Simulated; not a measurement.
# LuO, r2SCAN: a self-consistent calculation at fixed positions

Program: an electronic-structure code (development build), plane waves with its own PAW datasets. The cell is a known structure type with other elements put in, then strained and with its atoms displaced. It was generated, and needn't be a real material.

## Input

Lengths are in Å, energies in eV and positions fractional. Keys for the starting density, mixing and convergence are left out.

```yaml
crystal:
  lattice:
    - [-0.019349, 2.388806, 2.470601]
    - [2.388606, -0.032672, 2.483924]
    - [2.378005, 2.391528, -0.022071]
  atoms:
    - { symbol: Lu, position: [0.990727, 0.019516, 0.072381] }
    - { symbol: O, position: [0.468981, 0.512489, 0.552877] }
kpoints:
  mp_grid: { grid: [6, 6, 6], shift: [0.0, 0.5, 0.5] }
magnetization:
  spin_polarized: false
scf:
  occupations: { method: fermi_dirac, width: 0.0724 }
  lower_state_search: "off"
hamiltonian:
  pseudopotentials: { kind: paw }
  xc: r2scan
basis:
  ecutwfc: 500
```

## Result

- Free energy: -15315.1707 eV per cell, -7657.5853 eV per atom (its zero depends on the PAW datasets)
- Energy extrapolated to zero smearing: -15315.1617 eV per cell
- Valence electrons: 31
- k-points at the start of the run: 108
- Spin: not polarised

Electrons near each atom are the smooth valence density's integral over a sphere (radii in Å: Lu 1.40, O 0.95). The spheres may overlap, only waves up to 11 Å⁻¹ are summed, and the values aren't ionic charges.

| Atom | Electrons |
|---|---|
| Lu 1 | 23.00 |
| O 2 | 5.68 |

Long-wave Fourier components of the smooth valence density, as the integral over the cell of the density times exp(-iG·r), in electrons:

| h k l | d, Å | Re | Im |
|---|---|---|---|
| 0 1 0 | 2.826 | 12.2 | -1.70 |
| 0 0 1 | 2.808 | 10.8 | -5.87 |
| 1 0 0 | 2.806 | 12.3 | 0.13 |
| 1 1 1 | 2.775 | 10.1 | -7.24 |
| 1 1 0 | 2.488 | 19.1 | -0.53 |
| 1 0 1 | 2.406 | 17.4 | -6.24 |
| 0 1 1 | 2.393 | 15.8 | -9.55 |
| 0 1 -1 | 1.742 | 12.5 | 4.09 |
| 1 0 -1 | 1.728 | 11.3 | 6.40 |
| 1 2 1 | 1.722 | 10.7 | -6.98 |
| 2 1 1 | 1.717 | 11.8 | -4.71 |
| 1 -1 0 | 1.707 | 12.5 | 2.51 |
| 1 1 2 | 1.686 | 7.70 | -9.64 |
| 1 2 0 | 1.496 | 6.63 | -1.65 |

This state isn't known to be the ground state.
